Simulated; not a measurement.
# Tm3SiFe3Ga2, r2SCAN +U: a self-consistent calculation at fixed positions

Program: an electronic-structure code (development build), plane waves with its own PAW datasets. The cell is a known structure type with other elements put in, at an estimated volume. It was generated, and needn't be a real material.

## Input

Lengths are in Å, energies in eV and positions fractional. Keys for the starting density, mixing and convergence are left out.

```yaml
crystal:
  lattice:
    - [3.44282665, 5.96314694, 0.0]
    - [-3.44282665, 5.96314694, 0.0]
    - [0.0, 0.0, 4.19549108]
  atoms:
    - { symbol: Tm, position: [0.568, 0.432, 0.5], spin: 2.0 }
    - { symbol: Tm, position: [0.432, 0.0, 0.5], spin: -2.0 }
    - { symbol: Tm, position: [0.0, 0.568, 0.5], spin: 2.0 }
    - { symbol: Si, position: [0.0, 0.0, 0.5] }
    - { symbol: Fe, position: [0.242, 0.758, 0.0], spin: -4.0 }
    - { symbol: Fe, position: [0.758, 0.0, 0.0], spin: 4.0 }
    - { symbol: Fe, position: [0.0, 0.242, 0.0], spin: -4.0 }
    - { symbol: Ga, position: [0.3333, 0.3334, 0.0] }
    - { symbol: Ga, position: [0.6667, 0.6666, 0.0] }
kpoints:
  mp_grid: { grid: [3, 3, 4], shift: [0.0, 0.0, 0.0] }
magnetization:
  spin_polarized: true
scf:
  occupations: { method: fermi_dirac }
hamiltonian:
  pseudopotentials: { kind: paw }
  xc: r2scan
  hubbard:
    projectors: all-electron-ortho-atomic
    sites:
      - { species: Fe, l: d, u_eff: 6.66 }
      - { species: Tm, l: f, u_eff: 6.33 }
basis:
  ecutwfc: 500
```

## Result

- Free energy: -60440.6577 eV per cell, -6715.6286 eV per atom (its zero depends on the PAW datasets)
- Energy extrapolated to zero smearing: -60440.6120 eV per cell
- Valence electrons: 147
- k-points at the start of the run: 19 (the crystal's symmetry wasn't imposed)
- Spin: collinear
- Total spin moment of the cell: about -0.1 μB

Electrons near each atom are the smooth valence density's integral over a sphere (radii in Å: Tm 1.40, Si 1.40, Fe 1.40, Ga 1.40). The spheres may overlap, only waves up to 11 Å⁻¹ are summed, and the values aren't ionic charges. The spin moments are the program's own, from other spheres that don't overlap.

| Atom | Electrons | Spin moment, μB |
|---|---|---|
| Tm 1 | 20.69 | 2.06 |
| Tm 2 | 20.69 | -2.06 |
| Tm 3 | 20.69 | 2.06 |
| Si 4 | 3.31 | 0.01 |
| Fe 5 | 15.41 | -2.89 |
| Fe 6 | 15.14 | 3.74 |
| Fe 7 | 15.41 | -2.89 |
| Ga 8 | 12.32 | 0.00 |
| Ga 9 | 12.32 | 0.00 |

Long-wave Fourier components of the smooth valence density, as its integral over the cell times exp(-iG·r), in electrons:

| h k l | d, Å | Re | Im |
|---|---|---|---|
| 0 1 0 | 5.963 | -9.63 | 0.00 |
| 1 0 0 | 5.963 | -9.50 | -0.14 |
| 1 1 0 | 5.963 | -9.50 | -0.14 |
| 0 0 1 | 4.196 | 4.05 | 0.01 |
| 1 -1 0 | 3.443 | -9.25 | -3.31 |
| 1 2 0 | 3.443 | -9.25 | -3.31 |
| 2 1 0 | 3.443 | -9.00 | 3.10 |
| 0 1 1 | 3.431 | 15.7 | 0.03 |
| 0 1 -1 | 3.431 | 15.7 | -0.03 |
| 1 0 1 | 3.431 | 15.9 | -0.25 |
| 1 0 -1 | 3.431 | 15.9 | -0.22 |
| 1 1 1 | 3.431 | 15.9 | -0.25 |
| 1 1 -1 | 3.431 | 15.9 | -0.22 |
| 0 2 0 | 2.982 | 16.2 | 0.00 |

A later search on this cell and these settings reached a lower state, so the state above isn't the ground state. An open f shell has many self-consistent states, and a run often ends in a higher one.
